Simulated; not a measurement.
# SmFe5, PBE: a self-consistent calculation at fixed positions

Program: an electronic-structure code (development build), plane waves with its own PAW datasets. The cell is strained, with displaced atoms. It was generated, and needn't be a real material.

## Input

Lengths are in Å, energies in eV and positions fractional. Keys for the starting density, mixing and convergence are left out.

```yaml
crystal:
  lattice:
    - [4.980596, 0.035414, 0.006807]
    - [-2.459628, 4.266935, 0.064435]
    - [0.005696, 0.065541, 4.179976]
  atoms:
    - { symbol: Sm, position: [0.007661, 0.045008, 0.114472] }
    - { symbol: Fe, position: [0.279154, 0.663274, 0.932321] }
    - { symbol: Fe, position: [0.647826, 0.347503, 0.98327] }
    - { symbol: Fe, position: [0.522649, 0.042652, 0.514818] }
    - { symbol: Fe, position: [0.460357, 0.470872, 0.506062] }
    - { symbol: Fe, position: [0.992312, 0.458093, 0.533946] }
kpoints:
  mp_grid: { grid: [4, 4, 4], shift: [0.5, 0.0, 0.5] }
magnetization:
  spin_polarized: false
scf:
  occupations: { method: fermi_dirac, width: 0.0333 }
  lower_state_search: "off"
hamiltonian:
  pseudopotentials: { kind: paw }
  xc: pbe
basis:
  ecutwfc: 420
```

## Result

- Free energy: -30639.9418 eV per cell, -5106.6570 eV per atom (its zero depends on the PAW datasets)
- Energy extrapolated to zero smearing: -30639.8907 eV per cell
- Valence electrons: 96
- k-points at the start of the run: 32
- Spin: not polarised

Electrons near each atom are the smooth valence density's integral over a sphere (radii in Å: Sm 1.40, Fe 1.40). The spheres may overlap, only waves up to 11 Å⁻¹ are summed, and the values aren't ionic charges.

| Atom | Electrons |
|---|---|
| Sm 1 | 13.85 |
| Fe 2 | 15.92 |
| Fe 3 | 15.85 |
| Fe 4 | 16.02 |
| Fe 5 | 15.99 |
| Fe 6 | 16.20 |

Long-wave Fourier components of the smooth valence density, as its integral over the cell times exp(-iG·r), in electrons:

| h k l | d, Å | Re | Im |
|---|---|---|---|
| 1 0 0 | 4.332 | -11.9 | -3.78 |
| 0 1 0 | 4.283 | -16.9 | -12.3 |
| 1 -1 0 | 4.279 | -16.1 | 0.92 |
| 0 0 1 | 4.178 | -5.72 | 4.02 |
| 0 1 1 | 3.039 | 1.67 | -4.64 |
| 1 0 1 | 3.035 | 12.3 | -7.19 |
| 1 -1 -1 | 3.010 | 6.90 | 8.39 |
| 1 0 -1 | 2.981 | 5.66 | 5.51 |
| 1 -1 1 | 2.969 | 4.65 | -16.4 |
| 0 1 -1 | 2.945 | 8.88 | 16.0 |
| 1 1 0 | 2.492 | 16.4 | 6.85 |
| 2 -1 0 | 2.490 | 14.9 | 9.11 |
| 1 -2 0 | 2.462 | 14.8 | 1.92 |
| 1 1 1 | 2.168 | 26.6 | -4.31 |

This state isn't known to be the ground state.
